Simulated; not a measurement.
# Ir2FeC6N6, PBE: a self-consistent calculation at fixed positions

Program: an electronic-structure code (development build), plane waves with its own PAW datasets. The cell is a slab in vacuum. It was generated, and needn't be a real material.

## Input

Lengths are in Å, energies in eV and positions fractional. Keys for the starting density, mixing and convergence are left out.

```yaml
crystal:
  lattice:
    - [7.215345, 0.0, 0.0]
    - [-3.31102, -6.31002, 0.0]
    - [0.0, 0.0, 15.136293]
  atoms:
    - { symbol: Ir, position: [0.468058, 0.531941, 0.038271] }
    - { symbol: Ir, position: [0.480287, 0.556183, 0.329773] }
    - { symbol: Fe, position: [0.808928, 0.215387, 0.232932] }
    - { symbol: C, position: [0.680166, 0.340125, 0.158428] }
    - { symbol: C, position: [0.679802, 0.954667, 0.156738] }
    - { symbol: C, position: [0.935431, 0.092329, 0.306596] }
    - { symbol: C, position: [0.942334, 0.476161, 0.30643] }
    - { symbol: C, position: [0.06497, 0.341123, 0.15955] }
    - { symbol: C, position: [0.55946, 0.089175, 0.309137] }
    - { symbol: "N", position: [0.60047, 0.414736, 0.112077] }
    - { symbol: "N", position: [0.59879, 0.792624, 0.109623] }
    - { symbol: "N", position: [0.01924, 0.013435, 0.354785] }
    - { symbol: "N", position: [0.020515, 0.631508, 0.350662] }
    - { symbol: "N", position: [0.218933, 0.406206, 0.112711] }
    - { symbol: "N", position: [0.400716, 0.010877, 0.352664] }
kpoints:
  mp_grid: { grid: [3, 3, 1], shift: [0.5, 0.5, 0.0] }
magnetization:
  spin_polarized: false
scf:
  occupations: { method: fermi_dirac }
  lower_state_search: "off"
hamiltonian:
  pseudopotentials: { kind: paw }
  xc: pbe
basis:
  ecutwfc: 420
```

## Result

- Free energy: -32139.5834 eV per cell, -2142.6389 eV per atom (its zero depends on the PAW datasets)
- Energy extrapolated to zero smearing: -32139.2047 eV per cell
- Valence electrons: 104
- k-points at the start of the run: 5
- Spin: not polarised

Electrons near each atom are the smooth valence density's integral over a sphere (radii in Å: Ir 1.40, Fe 1.40, C 1.06, N 1.02). The spheres may overlap, only waves up to 11 Å⁻¹ are summed, and the values aren't ionic charges.

| Atom | Electrons |
|---|---|
| Ir 1 | 16.12 |
| Ir 2 | 15.17 |
| Fe 3 | 16.90 |
| C 4 | 4.53 |
| C 5 | 4.21 |
| C 6 | 4.37 |
| C 7 | 4.49 |
| C 8 | 4.36 |
| C 9 | 4.42 |
| N 10 | 5.44 |
| N 11 | 5.23 |
| N 12 | 5.01 |
| N 13 | 5.14 |
| N 14 | 5.32 |
| N 15 | 5.08 |

Long-wave Fourier components of the smooth valence density, as its integral over the cell times exp(-iG·r), in electrons:

| h k l | d, Å | Re | Im |
|---|---|---|---|
| 0 0 1 | 15.136 | 14.1 | -76.3 |
| 0 0 2 | 7.568 | -23.5 | -0.42 |
| 1 0 0 | 6.389 | -21.1 | 14.7 |
| 0 1 0 | 6.310 | -23.2 | -13.2 |
| 1 -1 0 | 6.136 | 8.89 | 23.9 |
| 1 0 1 | 5.886 | 0.72 | 11.2 |
| 1 0 -1 | 5.886 | -31.5 | -3.39 |
| 0 1 1 | 5.824 | -31.5 | 5.48 |
| 0 1 -1 | 5.824 | -1.43 | -13.8 |
| 1 -1 1 | 5.686 | 28.1 | 14.9 |
| 1 -1 -1 | 5.686 | -6.64 | 8.26 |
| 0 0 3 | 5.045 | 24.0 | -7.94 |
| 1 0 2 | 4.882 | -5.24 | -10.8 |
| 1 0 -2 | 4.882 | -23.2 | -23.7 |

This state isn't known to be the ground state.
